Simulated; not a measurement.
# RbDyS2, LDA: a self-consistent calculation at fixed positions

Program: an electronic-structure code (development build), plane waves with its own PAW datasets. The cell is a known structure type with other elements put in, then strained and with its atoms displaced. It was generated, and needn't be a real material.

## Input

Lengths are in Å, energies in eV and positions fractional. Keys for the starting density, mixing and convergence are left out.

```yaml
crystal:
  lattice:
    - [1.974645, 3.591253, -0.062087]
    - [-2.086179, 3.655647, -0.06081]
    - [-2.051312, 1.111588, 7.233341]
  atoms:
    - { symbol: Rb, position: [0.000177, 0.003841, 0.999025] }
    - { symbol: Dy, position: [0.483153, 0.013983, 0.497649] }
    - { symbol: S, position: [0.254368, 0.519829, 0.700426] }
    - { symbol: S, position: [0.773995, 0.462245, 0.284298] }
kpoints:
  mp_grid: { grid: [5, 5, 3], shift: [0.0, 0.5, 0.0] }
magnetization:
  spin_polarized: false
scf:
  occupations: { method: fermi_dirac }
  lower_state_search: "off"
hamiltonian:
  pseudopotentials: { kind: paw }
  xc: lda
basis:
  ecutwfc: 420
```

## Result

- Free energy: -15304.0250 eV per cell, -3826.0063 eV per atom (its zero depends on the PAW datasets)
- Energy extrapolated to zero smearing: -15303.6337 eV per cell
- Valence electrons: 41
- k-points at the start of the run: 38
- Spin: not polarised

Electrons near each atom are the smooth valence density's integral over a sphere (radii in Å: Rb 1.40, Dy 1.40, S 1.32). The spheres may overlap, only waves up to 11 Å⁻¹ are summed, and the values aren't ionic charges.

| Atom | Electrons |
|---|---|
| Rb 1 | 7.51 |
| Dy 2 | 17.82 |
| S 3 | 5.30 |
| S 4 | 5.30 |

Long-wave Fourier components of the smooth valence density, as the integral over the cell of the density times exp(-iG·r), in electrons:

| h k l | d, Å | Re | Im |
|---|---|---|---|
| 0 0 1 | 7.250 | -13.2 | -0.36 |
| 0 0 2 | 3.625 | 13.3 | -0.10 |
| 1 1 0 | 3.591 | -8.15 | -0.41 |
| 0 1 1 | 3.532 | -8.32 | 1.00 |
| 1 0 0 | 3.441 | -8.35 | -1.51 |
| 0 1 0 | 3.425 | 12.1 | -1.70 |
| 1 1 1 | 3.400 | 12.1 | 0.26 |
| 1 0 -1 | 3.345 | 12.1 | 2.06 |
| 1 1 -1 | 3.063 | 22.2 | -0.51 |
| 0 1 2 | 2.974 | 21.5 | -0.01 |
| 1 0 1 | 2.916 | 21.1 | 1.30 |
| 0 1 -1 | 2.790 | -6.15 | 1.14 |
| 1 0 -2 | 2.749 | -6.15 | -1.35 |
| 1 1 2 | 2.736 | -6.34 | -0.49 |

This state isn't known to be the ground state. Spin polarisation was switched off, and a magnetic state may lie much lower.
